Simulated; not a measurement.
# CsHgN3O6, PBE: a self-consistent calculation at fixed positions

Program: an electronic-structure code (development build), plane waves with its own PAW datasets. The cell is strained, with displaced atoms. It was generated, and needn't be a real material.

## Input

Lengths are in Å, energies in eV and positions fractional. Keys for the starting density, mixing and convergence are left out.

```yaml
crystal:
  lattice:
    - [5.341157, -0.050167, 0.009733]
    - [-0.050167, 5.415098, 0.024618]
    - [0.009733, 0.024618, 5.554889]
  atoms:
    - { symbol: Cs, position: [0.005352, 0.992162, 0.001039] }
    - { symbol: Hg, position: [0.500063, 0.499304, 0.501073] }
    - { symbol: "N", position: [0.005682, 0.510214, 0.504401] }
    - { symbol: "N", position: [0.500489, 0.000652, 0.493663] }
    - { symbol: "N", position: [0.502633, 0.498113, 0.995512] }
    - { symbol: O, position: [0.991924, 0.231143, 0.498984] }
    - { symbol: O, position: [0.001668, 0.754659, 0.493644] }
    - { symbol: O, position: [0.496553, 0.008034, 0.238762] }
    - { symbol: O, position: [0.503056, 0.995194, 0.761419] }
    - { symbol: O, position: [0.245988, 0.488598, 0.987947] }
    - { symbol: O, position: [0.75849, 0.502436, 0.001174] }
kpoints:
  mp_grid: { grid: [4, 4, 3], shift: [0.0, 0.5, 0.0] }
magnetization:
  spin_polarized: false
scf:
  occupations: { method: fermi_dirac }
  lower_state_search: "off"
hamiltonian:
  pseudopotentials: { kind: paw }
  xc: pbe
basis:
  ecutwfc: 420
```

## Result

- Free energy: -24017.5249 eV per cell, -2183.4114 eV per atom (its zero depends on the PAW datasets)
- Energy extrapolated to zero smearing: -24017.2875 eV per cell
- Valence electrons: 80
- k-points at the start of the run: 24
- Spin: not polarised

Electrons near each atom are the smooth valence density's integral over a sphere (radii in Å: Cs 1.40, Hg 1.40, N 1.02, O 0.95). The spheres may overlap, only waves up to 11 Å⁻¹ are summed, and the values aren't ionic charges.

| Atom | Electrons |
|---|---|
| Cs 1 | 6.73 |
| Hg 2 | 18.48 |
| N 3 | 5.07 |
| N 4 | 4.88 |
| N 5 | 5.19 |
| O 6 | 5.43 |
| O 7 | 5.68 |
| O 8 | 5.54 |
| O 9 | 5.46 |
| O 10 | 5.59 |
| O 11 | 5.60 |

Long-wave Fourier components of the smooth valence density, as its integral over the cell times exp(-iG·r), in electrons:

| h k l | d, Å | Re | Im |
|---|---|---|---|
| 0 0 1 | 5.555 | -14.4 | 0.30 |
| 0 1 0 | 5.414 | -14.2 | -0.01 |
| 1 0 0 | 5.340 | -14.7 | -0.08 |
| 0 1 1 | 3.895 | 5.77 | -1.06 |
| 0 1 -1 | 3.860 | 6.12 | 0.59 |
| 1 0 1 | 3.857 | 5.79 | -0.35 |
| 1 0 -1 | 3.843 | 5.34 | 0.04 |
| 1 -1 0 | 3.838 | 6.24 | -0.67 |
| 1 1 0 | 3.767 | 5.86 | 0.59 |
| 1 -1 -1 | 3.163 | -0.06 | -0.44 |
| 1 -1 1 | 3.152 | -2.19 | -0.15 |
| 1 1 1 | 3.131 | -2.51 | -0.33 |
| 1 1 -1 | 3.105 | -2.43 | -0.52 |
| 0 0 2 | 2.777 | 30.7 | 0.93 |

This state isn't known to be the ground state.
